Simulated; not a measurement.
# SrB8Sn, PBE: a self-consistent calculation at fixed positions

Program: an electronic-structure code (development build), plane waves with its own PAW datasets. The cell is a known structure type with other elements put in, then strained and with its atoms displaced. It was generated, and needn't be a real material.

## Input

Lengths are in Å, energies in eV and positions fractional. Keys for the starting density, mixing and convergence are left out.

```yaml
crystal:
  lattice:
    - [2.382897, 4.1364, 0.000877]
    - [-2.382424, 4.136126, 0.003697]
    - [-2.385771, 1.381602, 5.410452]
  atoms:
    - { symbol: Sr, position: [0.995822, 0.011598, 0.001464] }
    - { symbol: B, position: [0.464796, 0.21732, 0.727266] }
    - { symbol: B, position: [0.335479, 0.722487, 0.743684] }
    - { symbol: B, position: [0.95136, 0.581525, 0.751398] }
    - { symbol: B, position: [0.543467, 0.786374, 0.265483] }
    - { symbol: B, position: [0.67316, 0.274575, 0.259665] }
    - { symbol: B, position: [0.047775, 0.410307, 0.258986] }
    - { symbol: B, position: [0.254756, 0.480251, 0.781177] }
    - { symbol: B, position: [0.739348, 0.531336, 0.209872] }
    - { symbol: Sn, position: [0.501509, 0.989704, 0.501324] }
kpoints:
  mp_grid: { grid: [5, 5, 4], shift: [0.0, 0.5, 0.0] }
magnetization:
  spin_polarized: false
scf:
  occupations: { method: fermi_dirac }
  lower_state_search: "off"
hamiltonian:
  pseudopotentials: { kind: paw }
  xc: pbe
basis:
  ecutwfc: 420
```

## Result

- Free energy: -10788.0372 eV per cell, -1078.8037 eV per atom (its zero depends on the PAW datasets)
- Energy extrapolated to zero smearing: -10787.9830 eV per cell
- Valence electrons: 48
- k-points at the start of the run: 51
- Spin: not polarised

Electrons near each atom are the smooth valence density's integral over a sphere (radii in Å: Sr 1.40, B 1.15, Sn 1.40). The spheres may overlap, only waves up to 11 Å⁻¹ are summed, and the values aren't ionic charges.

| Atom | Electrons |
|---|---|
| Sr 1 | 8.43 |
| B 2 | 3.36 |
| B 3 | 3.37 |
| B 4 | 3.46 |
| B 5 | 3.48 |
| B 6 | 3.32 |
| B 7 | 3.45 |
| B 8 | 4.78 |
| B 9 | 4.82 |
| Sn 10 | 13.61 |

Long-wave Fourier components of the smooth valence density, as its integral over the cell times exp(-iG·r), in electrons:

| h k l | d, Å | Re | Im |
|---|---|---|---|
| 0 0 1 | 5.408 | -3.69 | 0.05 |
| 1 1 0 | 4.007 | -6.18 | -0.95 |
| 0 1 1 | 4.003 | -6.13 | -1.03 |
| 1 0 0 | 4.001 | -5.96 | 0.41 |
| 1 1 1 | 3.687 | 8.63 | 0.11 |
| 1 0 -1 | 3.681 | 8.86 | 0.32 |
| 0 1 0 | 3.678 | 8.44 | 0.26 |
| 0 1 2 | 2.896 | 17.2 | -0.13 |
| 1 1 -1 | 2.894 | 17.5 | 0.09 |
| 1 0 1 | 2.893 | 17.8 | 0.04 |
| 0 0 2 | 2.704 | 1.94 | -0.25 |
| 1 1 2 | 2.554 | -2.67 | -0.53 |
| 1 0 -2 | 2.552 | -2.99 | -0.15 |
| 0 1 -1 | 2.549 | -3.10 | -0.53 |

This state isn't known to be the ground state.
